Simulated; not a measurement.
# O7Zn2Hg2, r2SCAN: a self-consistent calculation at fixed positions

Program: an electronic-structure code (development build), plane waves with its own PAW datasets. The cell is a slab in vacuum. It was generated, and needn't be a real material.

## Input

Lengths are in Å, energies in eV and positions fractional. Keys for the starting density, mixing and convergence are left out.

```yaml
crystal:
  lattice:
    - [6.080316, 0.0, 0.0]
    - [-1.131343, 5.781929, 0.0]
    - [0.0, 0.0, 21.36265462]
  atoms:
    - { symbol: O, position: [0.512309, 0.521997, 0.46861153] }
    - { symbol: O, position: [0.762895, 0.805721, 0.57174005] }
    - { symbol: O, position: [0.560786, 0.3235, 0.58701965] }
    - { symbol: O, position: [0.990759, 0.70844, 0.44710447] }
    - { symbol: O, position: [0.68914, 0.979661, 0.45491315] }
    - { symbol: O, position: [0.232886, 0.609087, 0.60210938] }
    - { symbol: Zn, position: [0.354213, 0.728063, 0.39858714] }
    - { symbol: Zn, position: [0.697083, 0.337464, 0.39789063] }
    - { symbol: Hg, position: [0.349583, 0.387595, 0.54023983] }
    - { symbol: Hg, position: [0.877124, 0.907649, 0.49993027] }
    - { symbol: O, position: [0.12974, 0.159357, 0.524709] }
kpoints:
  mp_grid: { grid: [3, 3, 1], shift: [0.0, 0.5, 0.0] }
magnetization:
  spin_polarized: false
scf:
  occupations: { method: cold, width: 0.0306 }
  lower_state_search: "off"
hamiltonian:
  pseudopotentials: { kind: paw }
  xc: r2scan
efield:
  axis: 3
  dipole_correction: true
basis:
  ecutwfc: 500
```

## Result

- Free energy: -38250.4276 eV per cell, -3477.3116 eV per atom (its zero depends on the PAW datasets)
- Energy extrapolated to zero smearing: -38250.4276 eV per cell
- Valence electrons: 106
- k-points at the start of the run: 5
- Spin: not polarised

Electrons near each atom are the smooth valence density's integral over a sphere (radii in Å: O 0.95, Zn 1.40, Hg 1.40). The spheres may overlap, only waves up to 11 Å⁻¹ are summed, and the values aren't ionic charges.

| Atom | Electrons |
|---|---|
| O 1 | 5.59 |
| O 2 | 5.58 |
| O 3 | 5.60 |
| O 4 | 5.57 |
| O 5 | 5.95 |
| O 6 | 5.29 |
| Zn 7 | 10.70 |
| Zn 8 | 10.69 |
| Hg 9 | 19.87 |
| Hg 10 | 20.44 |
| O 11 | 5.82 |

Long-wave Fourier components of the smooth valence density, as its integral over the cell times exp(-iG·r), in electrons:

| h k l | d, Å | Re | Im |
|---|---|---|---|
| 0 0 1 | 21.363 | -96.3 | -3.65 |
| 0 0 2 | 10.681 | 70.9 | 4.51 |
| 0 0 3 | 7.121 | -39.0 | -1.52 |
| 1 0 0 | 5.967 | -10.1 | 3.73 |
| 0 1 0 | 5.782 | -9.04 | 5.82 |
| 1 0 1 | 5.747 | 13.9 | -2.19 |
| 1 0 -1 | 5.747 | 0.76 | -5.53 |
| 0 1 1 | 5.581 | 10.9 | -6.75 |
| 0 1 -1 | 5.581 | 1.60 | -3.41 |
| 0 0 4 | 5.341 | 11.1 | -4.19 |
| 1 0 2 | 5.209 | -11.7 | 2.23 |
| 1 0 -2 | 5.209 | 11.3 | 6.00 |
| 0 1 2 | 5.085 | -7.98 | 6.54 |
| 0 1 -2 | 5.085 | 9.81 | -0.19 |

This state isn't known to be the ground state.
